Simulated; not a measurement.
# Gd2Mn2Si2, PBE: a self-consistent calculation at fixed positions

Program: an electronic-structure code (development build), plane waves with its own PAW datasets. The cell matches entry 1521339 of the Crystallography Open Database, at 0.981 times its volume per atom.

## Input

Lengths are in Å, energies in eV and positions fractional. Keys for the starting density, mixing and convergence are left out.

```yaml
crystal:
  lattice:
    - [3.99039469, 0.0, 0.0]
    - [0.0, 3.99039469, 0.0]
    - [0.0, 0.0, 7.1143491]
  atoms:
    - { symbol: Gd, position: [0.25, 0.25, 0.661] }
    - { symbol: Gd, position: [0.75, 0.75, 0.339] }
    - { symbol: Mn, position: [0.75, 0.25, 0.0] }
    - { symbol: Mn, position: [0.25, 0.75, 0.0] }
    - { symbol: Si, position: [0.25, 0.25, 0.22] }
    - { symbol: Si, position: [0.75, 0.75, 0.78] }
  symmetry: { detect: false, time_reversal: true }
kpoints:
  mp_grid: { grid: [5, 5, 3], shift: [0.0, 0.0, 0.5] }
magnetization:
  spin_polarized: true
scf:
  occupations: { method: gaussian, width: 0.1835 }
  lower_state_search: "off"
hamiltonian:
  pseudopotentials: { kind: paw }
  xc: pbe
basis:
  ecutwfc: 420
```

## Result

- Free energy: -27737.0167 eV per cell, -4622.8361 eV per atom (its zero depends on the PAW datasets)
- Energy extrapolated to zero smearing: -27736.9771 eV per cell
- Valence electrons: 74
- k-points at the start of the run: 38
- Spin: collinear
- Total spin moment of the cell: about 15.2 μB

Electrons near each atom are the smooth valence density's integral over a sphere (radii in Å: Gd 1.40, Mn 1.40, Si 1.40). The spheres may overlap, only waves up to 11 Å⁻¹ are summed, and the values aren't ionic charges. The spin moments are the program's own, from other spheres that don't overlap.

| Atom | Electrons | Spin moment, μB |
|---|---|---|
| Gd 1 | 15.80 | 7.12 |
| Gd 2 | 15.80 | 7.12 |
| Mn 3 | 14.49 | 2.88 |
| Mn 4 | 14.50 | -2.77 |
| Si 5 | 3.56 | -0.03 |
| Si 6 | 3.56 | -0.03 |

Long-wave Fourier components of the smooth valence density, as its integral over the cell times exp(-iG·r), in electrons:

| h k l | d, Å | Re | Im |
|---|---|---|---|
| 0 0 1 | 7.114 | 12.1 | 0.00 |
| 0 0 2 | 3.557 | 9.18 | 0.00 |
| 0 1 1 | 3.480 | 16.7 | 0.04 |
| 0 1 -1 | 3.480 | -16.7 | 0.04 |
| 1 0 1 | 3.480 | 16.7 | -0.04 |
| 1 0 -1 | 3.480 | -16.7 | -0.04 |
| 1 1 0 | 2.822 | -1.52 | 0.00 |
| 1 -1 0 | 2.822 | 1.52 | 0.00 |
| 0 1 2 | 2.655 | -17.2 | 0.00 |
| 0 1 -2 | 2.655 | 17.2 | 0.00 |
| 1 0 2 | 2.655 | -17.2 | 0.00 |
| 1 0 -2 | 2.655 | 17.2 | 0.00 |
| 1 1 1 | 2.623 | 28.4 | 0.00 |
| 1 1 -1 | 2.623 | 28.4 | 0.00 |

This state isn't known to be the ground state.
